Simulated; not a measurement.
# CS, LDA: a self-consistent calculation at fixed positions

Program: an electronic-structure code (development build), plane waves with its own PAW datasets. The cell is a known structure type with other elements put in, at an estimated volume. It was generated, and needn't be a real material.

## Input

Lengths are in Å, energies in eV and positions fractional. Keys for the starting density, mixing and convergence are left out.

```yaml
crystal:
  lattice:
    - [0.0, 2.331282, 2.331282]
    - [2.331282, 0.0, 2.331282]
    - [2.331282, 2.331282, 0.0]
  atoms:
    - { symbol: C, position: [0.0, 0.0, 0.0] }
    - { symbol: S, position: [0.5, 0.5, 0.5] }
kpoints:
  mp_grid: { grid: [7, 7, 7], shift: [0.0, 0.0, 0.0] }
magnetization:
  spin_polarized: false
scf:
  occupations: { method: gaussian, width: 0.2592 }
  lower_state_search: "off"
hamiltonian:
  pseudopotentials: { kind: paw }
  xc: lda
basis:
  ecutwfc: 420
```

## Result

- Free energy: -1108.3126 eV per cell, -554.1563 eV per atom (its zero depends on the PAW datasets)
- Energy extrapolated to zero smearing: -1108.2992 eV per cell
- Valence electrons: 10
- k-points at the start of the run: 20
- Spin: not polarised

Electrons near each atom are the smooth valence density's integral over a sphere (radii in Å: C 1.06, S 1.32). The spheres may overlap, only waves up to 11 Å⁻¹ are summed, and the values aren't ionic charges.

| Atom | Electrons |
|---|---|
| C 1 | 3.24 |
| S 2 | 5.10 |

Long-wave Fourier components of the smooth valence density, as the integral over the cell of the density times exp(-iG·r), in electrons:

| h k l | d, Å | Re | Im |
|---|---|---|---|
| 0 1 0 | 2.692 | -0.12 | 0.00 |
| 1 0 0 | 2.692 | -0.12 | 0.00 |
| 1 1 1 | 2.692 | -0.12 | 0.00 |
| 0 0 1 | 2.692 | -0.12 | 0.00 |
| 0 1 1 | 2.331 | 2.89 | 0.00 |
| 1 0 1 | 2.331 | 2.89 | 0.00 |
| 1 1 0 | 2.331 | 2.89 | 0.00 |
| 1 -1 0 | 1.649 | 0.77 | 0.00 |
| 1 2 1 | 1.649 | 0.77 | 0.00 |
| 2 1 1 | 1.649 | 0.77 | 0.00 |
| 0 1 -1 | 1.649 | 0.77 | 0.00 |
| 1 0 -1 | 1.649 | 0.77 | 0.00 |
| 1 1 2 | 1.649 | 0.77 | 0.00 |
| 0 2 1 | 1.406 | 0.36 | 0.00 |

This state isn't known to be the ground state.
